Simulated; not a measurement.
# OsO2K2Cl4, PBE: a self-consistent calculation at fixed positions

Program: an electronic-structure code (development build), plane waves with its own PAW datasets. The cell is a slab in vacuum. It was generated, and needn't be a real material.

## Input

Lengths are in Å, energies in eV and positions fractional. Keys for the starting density, mixing and convergence are left out.

```yaml
crystal:
  lattice:
    - [6.678243, 0.0, 0.0]
    - [-2.946866, -5.985831, 0.0]
    - [0.0, 0.0, 15.705988]
  atoms:
    - { symbol: Os, position: [0.807813, 0.196638, 0.174843] }
    - { symbol: O, position: [0.940288, 0.074587, 0.248646] }
    - { symbol: O, position: [0.677581, 0.327059, 0.099384] }
    - { symbol: K, position: [0.457872, 0.548656, 0.267584] }
    - { symbol: K, position: [0.160993, 0.842604, 0.088256] }
    - { symbol: Cl, position: [0.940671, 0.511588, 0.26009] }
    - { symbol: Cl, position: [0.12639, 0.333239, 0.094831] }
    - { symbol: Cl, position: [0.663039, 0.862797, 0.09445] }
    - { symbol: Cl, position: [0.483299, 0.057599, 0.25804] }
kpoints:
  mp_grid: { grid: [3, 3, 1], shift: [0.5, 0.0, 0.0] }
magnetization:
  spin_polarized: false
scf:
  occupations: { method: fermi_dirac }
  lower_state_search: "off"
hamiltonian:
  pseudopotentials: { kind: paw }
  xc: pbe
basis:
  ecutwfc: 420
```

## Result

- Free energy: -19918.5925 eV per cell, -2213.1769 eV per atom (its zero depends on the PAW datasets)
- Energy extrapolated to zero smearing: -19918.5861 eV per cell
- Valence electrons: 74
- k-points at the start of the run: 5
- Spin: not polarised

Electrons near each atom are the smooth valence density's integral over a sphere (radii in Å: Os 1.40, O 0.95, K 1.40, Cl 1.28). The spheres may overlap, only waves up to 11 Å⁻¹ are summed, and the values aren't ionic charges.

| Atom | Electrons |
|---|---|
| Os 1 | 15.34 |
| O 2 | 5.53 |
| O 3 | 5.49 |
| K 4 | 7.78 |
| K 5 | 7.78 |
| Cl 6 | 6.29 |
| Cl 7 | 6.31 |
| Cl 8 | 6.26 |
| Cl 9 | 6.28 |

Long-wave Fourier components of the smooth valence density, as its integral over the cell times exp(-iG·r), in electrons:

| h k l | d, Å | Re | Im |
|---|---|---|---|
| 0 0 1 | 15.706 | 29.0 | -57.9 |
| 0 0 2 | 7.853 | -24.6 | -33.1 |
| 1 0 0 | 5.992 | 5.04 | 14.0 |
| 0 1 0 | 5.986 | 4.40 | -14.2 |
| 1 -1 0 | 5.667 | -13.7 | 11.5 |
| 1 0 1 | 5.598 | 17.6 | 2.04 |
| 1 0 -1 | 5.598 | -7.79 | 8.53 |
| 0 1 1 | 5.593 | -8.29 | -7.93 |
| 0 1 -1 | 5.593 | 17.8 | -2.49 |
| 1 -1 1 | 5.331 | 3.47 | 14.7 |
| 1 -1 -1 | 5.331 | -17.2 | -7.35 |
| 0 0 3 | 5.235 | -13.2 | 1.95 |
| 1 0 2 | 4.763 | 9.91 | -15.7 |
| 1 0 -2 | 4.763 | -9.17 | -2.18 |

This state isn't known to be the ground state.
